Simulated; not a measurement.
# Ni2S8La4, PBE: a self-consistent calculation at fixed positions

Program: an electronic-structure code (development build), plane waves with its own PAW datasets. The cell is a known structure type with other elements put in, then strained and with its atoms displaced. It was generated, and needn't be a real material.

## Input

Lengths are in Å, energies in eV and positions fractional. Keys for the starting density, mixing and convergence are left out.

```yaml
crystal:
  lattice:
    - [-0.131614, 5.692976, 5.687696]
    - [5.532692, 0.120217, 5.435865]
    - [5.556852, 5.465305, 0.096057]
  atoms:
    - { symbol: Ni, position: [0.003884, 0.007139, 0.991583] }
    - { symbol: Ni, position: [0.247073, 0.254096, 0.241598] }
    - { symbol: S, position: [0.383834, 0.391165, 0.378272] }
    - { symbol: S, position: [0.409653, 0.879252, 0.871914] }
    - { symbol: S, position: [0.379845, 0.387751, 0.860181] }
    - { symbol: S, position: [0.828955, 0.413786, 0.865461] }
    - { symbol: S, position: [0.850835, 0.361453, 0.376231] }
    - { symbol: S, position: [0.881627, 0.865704, 0.864485] }
    - { symbol: S, position: [0.406785, 0.834067, 0.372823] }
    - { symbol: S, position: [0.848669, 0.884406, 0.403321] }
    - { symbol: La, position: [0.626158, 0.612799, 0.636945] }
    - { symbol: La, position: [0.134336, 0.598291, 0.631807] }
    - { symbol: La, position: [0.60611, 0.612407, 0.135209] }
    - { symbol: La, position: [0.643511, 0.127489, 0.623572] }
kpoints:
  mp_grid: { grid: [3, 3, 3], shift: [0.5, 0.0, 0.0] }
magnetization:
  spin_polarized: false
scf:
  occupations: { method: fermi_dirac }
  lower_state_search: "off"
hamiltonian:
  pseudopotentials: { kind: paw }
  xc: pbe
basis:
  ecutwfc: 420
```

## Result

- Free energy: -43908.6279 eV per cell, -3136.3306 eV per atom (its zero depends on the PAW datasets)
- Energy extrapolated to zero smearing: -43908.3041 eV per cell
- Valence electrons: 128
- k-points at the start of the run: 14
- Spin: not polarised

Electrons near each atom are the smooth valence density's integral over a sphere (radii in Å: Ni 1.38, S 1.32, La 1.40). The spheres may overlap, only waves up to 11 Å⁻¹ are summed, and the values aren't ionic charges.

| Atom | Electrons |
|---|---|
| Ni 1 | 16.94 |
| Ni 2 | 16.98 |
| S 3 | 5.56 |
| S 4 | 5.46 |
| S 5 | 5.50 |
| S 6 | 5.61 |
| S 7 | 5.51 |
| S 8 | 5.38 |
| S 9 | 5.45 |
| S 10 | 5.42 |
| La 11 | 8.54 |
| La 12 | 8.36 |
| La 13 | 8.60 |
| La 14 | 8.56 |

Long-wave Fourier components of the smooth valence density, as its integral over the cell times exp(-iG·r), in electrons:

| h k l | d, Å | Re | Im |
|---|---|---|---|
| 1 0 0 | 6.641 | 0.60 | -1.52 |
| 1 1 1 | 6.437 | 1.79 | 1.44 |
| 0 0 1 | 6.285 | 4.38 | -2.08 |
| 0 1 0 | 6.248 | 0.51 | -5.54 |
| 0 1 1 | 5.608 | -0.10 | 0.13 |
| 1 0 1 | 5.510 | -1.62 | -0.93 |
| 1 1 0 | 5.504 | 3.42 | -0.79 |
| 2 1 1 | 4.022 | 30.2 | 2.68 |
| 1 0 -1 | 3.983 | 30.3 | -4.07 |
| 1 -1 0 | 3.966 | 31.1 | 3.73 |
| 1 1 2 | 3.896 | 29.8 | 3.46 |
| 1 2 1 | 3.876 | 29.6 | 1.57 |
| 0 1 -1 | 3.778 | 29.6 | -0.98 |
| 1 -1 -1 | 3.434 | 19.1 | 16.9 |

This state isn't known to be the ground state.
